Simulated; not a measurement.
# Ba3Sb3Na3, r2SCAN: a self-consistent calculation at fixed positions

Program: an electronic-structure code (development build), plane waves with its own PAW datasets. The cell is a known structure type with other elements put in, then strained and with its atoms displaced. It was generated, and needn't be a real material.

## Input

Lengths are in Å, energies in eV and positions fractional. Keys for the starting density, mixing and convergence are left out.

```yaml
crystal:
  lattice:
    - [4.26116, 7.568937, 0.034587]
    - [-4.032923, 7.437164, 0.110915]
    - [-0.045232, 0.049782, 5.078712]
  atoms:
    - { symbol: Ba, position: [0.403876, 0.588896, 0.98996] }
    - { symbol: Ba, position: [0.586842, 0.999084, 0.99703] }
    - { symbol: Ba, position: [0.997466, 0.419869, 0.008641] }
    - { symbol: Sb, position: [0.00433, 0.003169, 0.994747] }
    - { symbol: Na, position: [0.254378, 0.975956, 0.534505] }
    - { symbol: Na, position: [0.987293, 0.758495, 0.521401] }
    - { symbol: Na, position: [0.739463, 0.255133, 0.492457] }
    - { symbol: Sb, position: [0.672479, 0.664251, 0.493813] }
    - { symbol: Sb, position: [0.335766, 0.323791, 0.492902] }
kpoints:
  mp_grid: { grid: [3, 3, 4], shift: [0.0, 0.0, 0.5] }
magnetization:
  spin_polarized: false
scf:
  occupations: { method: cold, width: 0.0196 }
  lower_state_search: "off"
hamiltonian:
  pseudopotentials: { kind: paw }
  xc: r2scan
basis:
  ecutwfc: 500
```

## Result

- Free energy: -41866.0028 eV per cell, -4651.7781 eV per atom (its zero depends on the PAW datasets)
- Energy extrapolated to zero smearing: -41866.0028 eV per cell
- Valence electrons: 102
- k-points at the start of the run: 18
- Spin: not polarised

Electrons near each atom are the smooth valence density's integral over a sphere (radii in Å: Ba 1.40, Sb 1.40, Na 1.40). The spheres may overlap, only waves up to 11 Å⁻¹ are summed, and the values aren't ionic charges.

| Atom | Electrons |
|---|---|
| Ba 1 | 7.35 |
| Ba 2 | 7.35 |
| Ba 3 | 7.35 |
| Sb 4 | 13.17 |
| Na 5 | 8.27 |
| Na 6 | 8.26 |
| Na 7 | 8.27 |
| Sb 8 | 13.20 |
| Sb 9 | 13.19 |

Long-wave Fourier components of the smooth valence density, as the integral over the cell of the density times exp(-iG·r), in electrons:

| h k l | d, Å | Re | Im |
|---|---|---|---|
| 1 1 0 | 7.499 | 2.49 | 0.03 |
| 1 0 0 | 7.354 | 2.34 | 0.36 |
| 0 1 0 | 7.161 | 3.17 | 0.89 |
| 0 0 1 | 5.077 | -16.4 | 1.91 |
| 2 1 0 | 4.342 | 19.1 | 1.77 |
| 1 1 1 | 4.244 | 11.8 | 0.77 |
| 1 2 0 | 4.223 | 22.1 | -3.92 |
| 0 1 1 | 4.193 | 9.01 | 1.99 |
| 1 0 -1 | 4.191 | 10.1 | -2.67 |
| 1 1 -1 | 4.166 | 10.7 | -1.66 |
| 1 0 1 | 4.165 | 14.0 | -0.36 |
| 1 -1 0 | 4.145 | 18.9 | -6.65 |
| 0 1 -1 | 4.093 | 12.7 | -3.08 |
| 2 2 0 | 3.750 | 3.62 | -2.52 |

This state isn't known to be the ground state.
